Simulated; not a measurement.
# Ni2SrSb2, r2SCAN with spin-orbit coupling: a self-consistent calculation at fixed positions

Program: an electronic-structure code (development build), plane waves with its own PAW datasets. The cell matches entry 1538260 of the Crystallography Open Database, at 0.998 times its volume per atom.

## Input

Lengths are in Å, energies in eV and positions fractional. Keys for the starting density, mixing and convergence are left out.

```yaml
crystal:
  lattice:
    - [0.0, 4.41645, 0.0]
    - [4.41645, 0.0, 0.0]
    - [2.208225, 2.208225, -5.335211]
  atoms:
    - { symbol: Ni, position: [0.75, 0.25, 0.5], spin: 2, spin_axis: [0.3572, 0.3572, -0.86302] }
    - { symbol: Ni, position: [0.25, 0.75, 0.5], spin: 2, spin_axis: [0.3572, 0.3572, -0.86302] }
    - { symbol: Sr, position: [0.0, 0.0, 0.0] }
    - { symbol: Sb, position: [0.375, 0.375, 0.25] }
    - { symbol: Sb, position: [0.625, 0.625, 0.75] }
kpoints:
  mp_grid: { grid: [5, 5, 4], shift: [0.5, 0.5, 0.5] }
magnetization:
  noncollinear: true
  spin_orbit: true
scf:
  occupations: { method: fermi_dirac }
hamiltonian:
  pseudopotentials: { kind: paw_fr }
  xc: r2scan
basis:
  ecutwfc: 500
```

## Result

- Free energy: -28217.4081 eV per cell, -5643.4816 eV per atom (its zero depends on the PAW datasets)
- Energy extrapolated to zero smearing: -28217.3610 eV per cell
- Valence electrons: 76
- k-points at the start of the run: 30
- Spin: spinor wavefunctions, with every site's spin moment under 0.01 μB

Electrons near each atom are the smooth valence density's integral over a sphere (radii in Å: Ni 1.38, Sr 1.40, Sb 1.40). The spheres may overlap, only waves up to 11 Å⁻¹ are summed, and the values aren't ionic charges.

| Atom | Electrons |
|---|---|
| Ni 1 | 17.66 |
| Ni 2 | 17.66 |
| Sr 3 | 8.05 |
| Sb 4 | 13.38 |
| Sb 5 | 13.38 |

Long-wave Fourier components of the smooth valence density, as the integral over the cell of the density times exp(-iG·r), in electrons:

| h k l | d, Å | Re | Im |
|---|---|---|---|
| 0 0 1 | 5.335 | -25.3 | 0.00 |
| 0 1 0 | 4.081 | -9.29 | 0.00 |
| 0 1 1 | 4.081 | -9.29 | 0.00 |
| 1 0 0 | 4.081 | -9.29 | 0.00 |
| 1 0 1 | 4.081 | -9.29 | 0.00 |
| 1 1 1 | 3.123 | -4.74 | 0.00 |
| 1 -1 0 | 3.123 | -4.74 | 0.00 |
| 0 1 2 | 2.770 | 15.9 | 0.00 |
| 0 1 -1 | 2.770 | 15.9 | 0.00 |
| 1 0 2 | 2.770 | 15.9 | 0.00 |
| 1 0 -1 | 2.770 | 15.9 | 0.00 |
| 1 1 0 | 2.695 | 29.9 | 0.00 |
| 1 1 2 | 2.695 | 29.9 | 0.00 |
| 1 -1 1 | 2.695 | 29.9 | 0.00 |

This state isn't known to be the ground state.
